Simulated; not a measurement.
# MgSnNi2, PBE: a self-consistent calculation at fixed positions

Program: an electronic-structure code (development build), plane waves with its own PAW datasets. The cell is strained, with displaced atoms. It was generated, and needn't be a real material.

## Input

Lengths are in Å, energies in eV and positions fractional. Keys for the starting density, mixing and convergence are left out.

```yaml
crystal:
  lattice:
    - [-0.006844, 2.996733, 3.012891]
    - [3.004378, -0.000818, 3.006865]
    - [3.039969, 3.026298, -0.036409]
  atoms:
    - { symbol: Mg, position: [0.553434, 0.585742, 0.395211] }
    - { symbol: Sn, position: [0.996682, 0.994313, 0.107029] }
    - { symbol: Ni, position: [0.313099, 0.239751, 0.280768] }
    - { symbol: Ni, position: [0.705881, 0.688042, 0.814866] }
kpoints:
  mp_grid: { grid: [5, 5, 5], shift: [0.0, 0.0, 0.5] }
magnetization:
  spin_polarized: false
scf:
  occupations: { method: fermi_dirac }
  lower_state_search: "off"
hamiltonian:
  pseudopotentials: { kind: paw }
  xc: pbe
basis:
  ecutwfc: 420
```

## Result

- Free energy: -19626.3075 eV per cell, -4906.5769 eV per atom (its zero depends on the PAW datasets)
- Energy extrapolated to zero smearing: -19626.2737 eV per cell
- Valence electrons: 60
- k-points at the start of the run: 63
- Spin: not polarised

Electrons near each atom are the smooth valence density's integral over a sphere (radii in Å: Mg 1.40, Sn 1.40, Ni 1.38). The spheres may overlap, only waves up to 11 Å⁻¹ are summed, and the values aren't ionic charges.

| Atom | Electrons |
|---|---|
| Mg 1 | 9.85 |
| Sn 2 | 12.75 |
| Ni 3 | 17.95 |
| Ni 4 | 18.00 |

Long-wave Fourier components of the smooth valence density, as its integral over the cell times exp(-iG·r), in electrons:

| h k l | d, Å | Re | Im |
|---|---|---|---|
| 0 0 1 | 3.528 | 4.25 | -11.4 |
| 1 0 0 | 3.483 | -7.67 | 3.29 |
| 0 1 0 | 3.474 | -1.95 | 3.19 |
| 1 1 1 | 3.472 | 11.1 | -5.15 |
| 1 1 0 | 3.028 | -11.0 | -9.10 |
| 0 1 1 | 3.025 | -13.6 | -2.04 |
| 1 0 1 | 3.012 | -11.7 | 6.73 |
| 1 0 -1 | 2.155 | 27.1 | 3.41 |
| 0 1 -1 | 2.146 | 24.9 | 8.91 |
| 1 1 2 | 2.144 | 26.2 | -11.9 |
| 1 2 1 | 2.125 | 27.6 | -5.36 |
| 2 1 1 | 2.125 | 25.8 | -9.38 |
| 1 -1 0 | 2.124 | 32.2 | -5.01 |
| 1 1 -1 | 1.838 | -6.68 | 3.46 |

This state isn't known to be the ground state.
